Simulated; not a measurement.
# Dy2As4Cu2, a composed functional +U: a self-consistent calculation at fixed positions

Program: an electronic-structure code (development build), plane waves with its own PAW datasets. The cell is a crystal's, with a point defect. It was generated, and needn't be a real material.

## Input

Lengths are in Å, energies in eV and positions fractional. Keys for the starting density, mixing and convergence are left out.

```yaml
crystal:
  lattice:
    - [3.735557, 0.101986, -0.129362]
    - [0.101986, 4.139985, -0.027526]
    - [-0.327969, -0.069787, 9.980404]
  atoms:
    - { symbol: Dy, position: [0.250613, 0.253718, 0.232626] }
    - { symbol: Dy, position: [0.742144, 0.766783, 0.767802] }
    - { symbol: As, position: [0.782003, 0.225866, 0.99589] }
    - { symbol: Cu, position: [0.24772, 0.743119, 0.997435] }
    - { symbol: As, position: [0.755004, 0.761383, 0.344099] }
    - { symbol: As, position: [0.241874, 0.230919, 0.664691] }
    - { symbol: As, position: [0.726382, 0.254349, 0.503912] }
    - { symbol: Cu, position: [0.250113, 0.73438, 0.505213] }
kpoints:
  mp_grid: { grid: [5, 4, 2], shift: [0.5, 0.0, 0.0] }
magnetization:
  spin_polarized: false
scf:
  occupations: { method: fermi_dirac, width: 0.0372 }
hamiltonian:
  pseudopotentials: { kind: paw }
  xc:
    exchange: { pbe: { weight: 1.0, kappa: 0.733, mu: 0.2599 } }
    correlation: pbe
  hubbard:
    projectors: all-electron-ortho-atomic
    sites: [{ species: Dy, l: f, u_eff: 4.51 }]
basis:
  ecutwfc: 420
```

## Result

- Free energy: -54071.9692 eV per cell, -6758.9962 eV per atom (its zero depends on the PAW datasets)
- Energy extrapolated to zero smearing: -54071.9612 eV per cell
- Valence electrons: 138
- k-points at the start of the run: 22
- Spin: not polarised

Electrons near each atom are the smooth valence density's integral over a sphere (radii in Å: Dy 1.40, As 1.40, Cu 1.40). The spheres may overlap, only waves up to 11 Å⁻¹ are summed, and the values aren't ionic charges.

| Atom | Electrons |
|---|---|
| Dy 1 | 18.03 |
| Dy 2 | 18.07 |
| As 3 | 14.01 |
| Cu 4 | 18.33 |
| As 5 | 14.30 |
| As 6 | 14.35 |
| As 7 | 14.22 |
| Cu 8 | 18.74 |

Eigenvalues of the Hubbard occupation matrices (for one spin):

- Dy 1 4f: 0.00 0.00 0.96 0.98 0.98 0.99 0.99
- Dy 2 4f: 0.00 0.00 0.97 0.97 0.98 0.99 0.99

Long-wave Fourier components of the smooth valence density, as its integral over the cell times exp(-iG·r), in electrons:

| h k l | d, Å | Re | Im |
|---|---|---|---|
| 0 0 1 | 9.963 | -11.1 | 2.04 |
| 0 0 2 | 4.981 | 16.4 | 0.22 |
| 0 1 0 | 4.136 | 2.75 | 8.83 |
| 0 1 -1 | 3.834 | 11.9 | -2.91 |
| 0 1 1 | 3.805 | -8.04 | 1.84 |
| 1 0 0 | 3.726 | 1.00 | -9.18 |
| 1 0 -1 | 3.569 | 12.7 | -0.02 |
| 1 0 1 | 3.416 | -5.35 | -0.87 |
| 0 0 3 | 3.321 | 12.6 | 2.08 |
| 0 1 -2 | 3.199 | 21.3 | 10.0 |
| 0 1 2 | 3.165 | -26.7 | 10.3 |
| 1 0 -2 | 3.084 | 25.7 | -8.20 |
| 1 0 2 | 2.892 | -22.6 | -8.48 |
| 1 1 0 | 2.841 | 3.86 | 3.27 |

This state isn't known to be the ground state.
